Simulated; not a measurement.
# CsCd4As3, PBE: a self-consistent calculation at fixed positions

Program: an electronic-structure code (development build), plane waves with its own PAW datasets. The cell is a known structure type with other elements put in, at an estimated volume. It was generated, and needn't be a real material.

## Input

Lengths are in Å, energies in eV and positions fractional. Keys for the starting density, mixing and convergence are left out.

```yaml
crystal:
  lattice:
    - [4.507778, 0.0, 0.0]
    - [0.0, 4.507778, 0.0]
    - [0.0, 0.0, 11.402934]
  atoms:
    - { symbol: Cs, position: [0.0, 0.0, 0.5] }
    - { symbol: Cd, position: [0.0, 0.5, 0.15487] }
    - { symbol: Cd, position: [0.5, 0.0, 0.15487] }
    - { symbol: Cd, position: [0.0, 0.5, 0.84513] }
    - { symbol: Cd, position: [0.5, 0.0, 0.84513] }
    - { symbol: As, position: [0.5, 0.5, 0.28373] }
    - { symbol: As, position: [0.5, 0.5, 0.71627] }
    - { symbol: As, position: [0.0, 0.0, 0.0] }
kpoints:
  mp_grid: { grid: [4, 4, 2], shift: [0.0, 0.0, 0.0] }
magnetization:
  spin_polarized: false
scf:
  occupations: { method: fermi_dirac }
  lower_state_search: "off"
hamiltonian:
  pseudopotentials: { kind: paw }
  xc: pbe
basis:
  ecutwfc: 420
```

## Result

- Free energy: -53258.8200 eV per cell, -6657.3525 eV per atom (its zero depends on the PAW datasets)
- Energy extrapolated to zero smearing: -53258.8066 eV per cell
- Valence electrons: 134
- k-points at the start of the run: 12
- Spin: not polarised

Electrons near each atom are the smooth valence density's integral over a sphere (radii in Å: Cs 1.40, Cd 1.40, As 1.40). The spheres may overlap, only waves up to 11 Å⁻¹ are summed, and the values aren't ionic charges.

| Atom | Electrons |
|---|---|
| Cs 1 | 6.66 |
| Cd 2 | 18.74 |
| Cd 3 | 18.74 |
| Cd 4 | 18.74 |
| Cd 5 | 18.74 |
| As 6 | 14.04 |
| As 7 | 14.04 |
| As 8 | 14.07 |

Long-wave Fourier components of the smooth valence density, as its integral over the cell times exp(-iG·r), in electrons:

| h k l | d, Å | Re | Im |
|---|---|---|---|
| 0 0 1 | 11.403 | 43.8 | 0.00 |
| 0 0 2 | 5.702 | -30.6 | 0.00 |
| 0 1 0 | 4.508 | -7.28 | 0.00 |
| 1 0 0 | 4.508 | -7.28 | 0.00 |
| 0 1 1 | 4.192 | 12.3 | 0.00 |
| 0 1 -1 | 4.192 | 12.3 | 0.00 |
| 1 0 1 | 4.192 | 12.3 | 0.00 |
| 1 0 -1 | 4.192 | 12.3 | 0.00 |
| 0 0 3 | 3.801 | -39.0 | 0.00 |
| 0 1 2 | 3.536 | 35.4 | 0.00 |
| 0 1 -2 | 3.536 | 35.4 | 0.00 |
| 1 0 2 | 3.536 | 35.4 | 0.00 |
| 1 0 -2 | 3.536 | 35.4 | 0.00 |
| 1 1 0 | 3.188 | -21.1 | 0.00 |

This state isn't known to be the ground state.
